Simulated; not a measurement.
# Ca2Ni2Tl2H2, PBE +U with spin-orbit coupling: a self-consistent calculation at fixed positions

Program: an electronic-structure code (development build), plane waves with its own PAW datasets. The cell is a known structure type with other elements put in, at an estimated volume. It was generated, and needn't be a real material.

## Input

Lengths are in Å, energies in eV and positions fractional. Keys for the starting density, mixing and convergence are left out.

```yaml
crystal:
  lattice:
    - [4.220363, 0.0, 0.0]
    - [0.0, 4.220363, 0.0]
    - [0.0, 0.0, 8.185035]
  atoms:
    - { symbol: Ca, position: [0.25, 0.25, 0.1507] }
    - { symbol: Ca, position: [0.75, 0.75, 0.8493] }
    - { symbol: Ni, position: [0.75, 0.25, 0.5], spin: 2, spin_axis: [1.0, 0.0, 0.0] }
    - { symbol: Ni, position: [0.25, 0.75, 0.5], spin: 2, spin_axis: [1.0, 0.0, 0.0] }
    - { symbol: Tl, position: [0.25, 0.25, 0.6605] }
    - { symbol: Tl, position: [0.75, 0.75, 0.3395] }
    - { symbol: H, position: [0.75, 0.25, 0.0] }
    - { symbol: H, position: [0.25, 0.75, 0.0] }
kpoints:
  mp_grid: { grid: [4, 4, 3], shift: [0.0, 0.0, 0.5] }
magnetization:
  noncollinear: true
  spin_orbit: true
scf:
  occupations: { method: fermi_dirac }
hamiltonian:
  pseudopotentials: { kind: paw_fr }
  xc: pbe
  hubbard:
    projectors: all-electron-ortho-atomic
    sites: [{ species: Ni, l: d, u_eff: 1.75 }]
basis:
  ecutwfc: 420
```

## Result

- Free energy: -38305.3743 eV per cell, -4788.1718 eV per atom (its zero depends on the PAW datasets)
- Energy extrapolated to zero smearing: -38305.3242 eV per cell
- Valence electrons: 84
- k-points at the start of the run: 18
- Spin: spinor wavefunctions, with every site's spin moment under 0.01 μB

Electrons near each atom are the smooth valence density's integral over a sphere (radii in Å: Ca 1.40, Ni 1.38, Tl 1.40, H 0.66). The spheres may overlap, only waves up to 11 Å⁻¹ are summed, and the values aren't ionic charges.

| Atom | Electrons |
|---|---|
| Ca 1 | 8.37 |
| Ca 2 | 8.37 |
| Ni 3 | 17.77 |
| Ni 4 | 17.77 |
| Tl 5 | 11.64 |
| Tl 6 | 11.64 |
| H 7 | 0.63 |
| H 8 | 0.63 |

Eigenvalues of the Hubbard occupation matrices (spin and orbital together):

- Ni 3 3d: 0.86 0.87 0.89 0.89 0.90 0.90 0.93 0.93 0.93 0.93
- Ni 4 3d: 0.86 0.87 0.89 0.89 0.90 0.90 0.93 0.93 0.93 0.93

Long-wave Fourier components of the smooth valence density, as its integral over the cell times exp(-iG·r), in electrons:

| h k l | d, Å | Re | Im |
|---|---|---|---|
| 0 0 1 | 8.185 | -34.7 | 0.00 |
| 0 0 2 | 4.093 | 20.3 | 0.00 |
| 0 1 1 | 3.751 | 3.70 | 0.00 |
| 0 1 -1 | 3.751 | -3.70 | 0.00 |
| 1 0 1 | 3.751 | 3.70 | 0.00 |
| 1 0 -1 | 3.751 | -3.70 | 0.00 |
| 1 1 0 | 2.984 | 3.99 | 0.00 |
| 1 -1 0 | 2.984 | -3.99 | 0.00 |
| 0 1 2 | 2.938 | -22.5 | 0.00 |
| 0 1 -2 | 2.938 | 22.5 | 0.00 |
| 1 0 2 | 2.938 | -22.5 | 0.00 |
| 1 0 -2 | 2.938 | 22.5 | 0.00 |
| 1 1 1 | 2.804 | -24.3 | 0.00 |
| 1 1 -1 | 2.804 | -24.3 | 0.00 |

This state isn't known to be the ground state.
